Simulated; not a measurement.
# TeCl6K2, PBE: a self-consistent calculation at fixed positions

Program: an electronic-structure code (development build), plane waves with its own PAW datasets. The cell is a crystal's, with a point defect. It was generated, and needn't be a real material.

## Input

Lengths are in Å, energies in eV and positions fractional. Keys for the starting density, mixing and convergence are left out.

```yaml
crystal:
  lattice:
    - [-0.01439, 7.26256, -0.015095]
    - [7.263122, -0.01439, 0.057538]
    - [3.58368, 3.634759, -5.088718]
  atoms:
    - { symbol: Te, position: [0.010471, 0.999165, 0.987548] }
    - { symbol: Cl, position: [0.264398, 0.761713, 0.481979] }
    - { symbol: K, position: [0.744792, 0.263853, 0.498184] }
    - { symbol: Cl, position: [0.245102, 0.23963, 0.519636] }
    - { symbol: Cl, position: [0.740262, 0.761274, 0.514891] }
    - { symbol: Cl, position: [0.242098, 0.244657, 0.989478] }
    - { symbol: Cl, position: [0.246563, 0.759649, 0.00945] }
    - { symbol: Cl, position: [0.755083, 0.741038, 0.00449] }
    - { symbol: K, position: [0.745473, 0.254073, 0.99491] }
kpoints:
  mp_grid: { grid: [3, 3, 4], shift: [0.0, 0.5, 0.0] }
magnetization:
  spin_polarized: false
scf:
  occupations: { method: fermi_dirac }
  lower_state_search: "off"
hamiltonian:
  pseudopotentials: { kind: paw }
  xc: pbe
basis:
  ecutwfc: 420
```

## Result

- Free energy: -16539.3721 eV per cell, -1837.7080 eV per atom (its zero depends on the PAW datasets)
- Energy extrapolated to zero smearing: -16539.3182 eV per cell
- Valence electrons: 76
- k-points at the start of the run: 19
- Spin: not polarised

Electrons near each atom are the smooth valence density's integral over a sphere (radii in Å: Te 1.40, Cl 1.28, K 1.40). The spheres may overlap, only waves up to 11 Å⁻¹ are summed, and the values aren't ionic charges.

| Atom | Electrons |
|---|---|
| Te 1 | 14.00 |
| Cl 2 | 6.12 |
| K 3 | 7.77 |
| Cl 4 | 6.21 |
| Cl 5 | 6.14 |
| Cl 6 | 6.19 |
| Cl 7 | 6.13 |
| Cl 8 | 6.17 |
| K 9 | 7.88 |

Long-wave Fourier components of the smooth valence density, as its integral over the cell times exp(-iG·r), in electrons:

| h k l | d, Å | Re | Im |
|---|---|---|---|
| 0 1 0 | 5.965 | 14.1 | -2.24 |
| 1 0 1 | 5.931 | 14.3 | 0.44 |
| 1 0 0 | 5.908 | 12.8 | 1.70 |
| 0 1 1 | 5.876 | 14.6 | 0.71 |
| 1 -1 0 | 5.145 | 9.84 | -2.26 |
| 1 1 1 | 5.125 | 12.3 | -1.03 |
| 0 0 1 | 5.109 | 12.3 | 1.58 |
| 1 -1 1 | 3.651 | 10.6 | 1.11 |
| 1 1 0 | 3.634 | 13.3 | -2.71 |
| 2 0 1 | 3.631 | 10.7 | -1.28 |
| 0 2 1 | 3.631 | 10.5 | -1.30 |
| 1 1 2 | 3.604 | 13.6 | 1.58 |
| 1 -1 -1 | 3.600 | 10.5 | -4.06 |
| 1 -2 0 | 3.114 | 10.8 | -3.33 |

This state isn't known to be the ground state.
